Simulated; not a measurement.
# PLiS4Zn, a composed functional: a self-consistent calculation at fixed positions

Program: an electronic-structure code (development build), plane waves with its own PAW datasets. The cell matches entry 1531663 of the Crystallography Open Database, at 1.004 times its volume per atom.

## Input

Lengths are in Å, energies in eV and positions fractional. Keys for the starting density, mixing and convergence are left out.

```yaml
crystal:
  lattice:
    - [0.0, 5.745104, 0.0]
    - [5.745104, 0.0, 0.0]
    - [2.872552, 2.872552, -4.462518]
  atoms:
    - { symbol: P, position: [0.75, 0.25, 0.5] }
    - { symbol: Li, position: [0.5, 0.5, 0.0] }
    - { symbol: S, position: [0.412, 0.9223, 0.7304] }
    - { symbol: S, position: [0.0777, 0.1424, 0.2696] }
    - { symbol: S, position: [0.8576, 0.3473, 0.7304] }
    - { symbol: S, position: [0.6527, 0.588, 0.2696] }
    - { symbol: Zn, position: [0.0, 0.0, 0.0] }
kpoints:
  mp_grid: { grid: [4, 4, 4], shift: [0.0, 0.0, 0.5] }
magnetization:
  spin_polarized: false
scf:
  occupations: { method: fermi_dirac, width: 0.0435 }
  lower_state_search: "off"
hamiltonian:
  pseudopotentials: { kind: paw }
  xc: { exchange: { pbe: 0.38, rpw86: 0.62 }, correlation: pbe }
basis:
  ecutwfc: 420
```

## Result

- Free energy: -7954.9354 eV per cell, -1136.4193 eV per atom (its zero depends on the PAW datasets)
- Energy extrapolated to zero smearing: -7954.9354 eV per cell
- Valence electrons: 44
- k-points at the start of the run: 12
- Spin: not polarised

Electrons near each atom are the smooth valence density's integral over a sphere (radii in Å: P 1.39, Li 1.40, S 1.32, Zn 1.40). The spheres may overlap, only waves up to 11 Å⁻¹ are summed, and the values aren't ionic charges.

| Atom | Electrons |
|---|---|
| P 1 | 5.61 |
| Li 2 | 2.89 |
| S 3 | 5.50 |
| S 4 | 5.50 |
| S 5 | 5.50 |
| S 6 | 5.50 |
| Zn 7 | 11.43 |

Long-wave Fourier components of the smooth valence density, as its integral over the cell times exp(-iG·r), in electrons:

| h k l | d, Å | Re | Im |
|---|---|---|---|
| 0 1 0 | 4.831 | 8.18 | -5.80 |
| 0 1 1 | 4.831 | 8.18 | 5.80 |
| 1 0 0 | 4.831 | 8.18 | 5.80 |
| 1 0 1 | 4.831 | 8.18 | -5.80 |
| 0 0 1 | 4.463 | 7.07 | 0.00 |
| 1 1 1 | 4.062 | 8.49 | 0.00 |
| 1 -1 0 | 4.062 | 8.49 | 0.00 |
| 1 1 0 | 3.004 | 11.9 | -10.0 |
| 1 1 2 | 3.004 | 11.9 | 10.0 |
| 1 -1 1 | 3.004 | 11.9 | -10.0 |
| 1 -1 -1 | 3.004 | 11.9 | 10.0 |
| 0 2 1 | 2.873 | 2.59 | 0.00 |
| 2 0 1 | 2.873 | 2.59 | 0.00 |
| 0 1 2 | 2.642 | 5.83 | -0.07 |

This state isn't known to be the ground state.
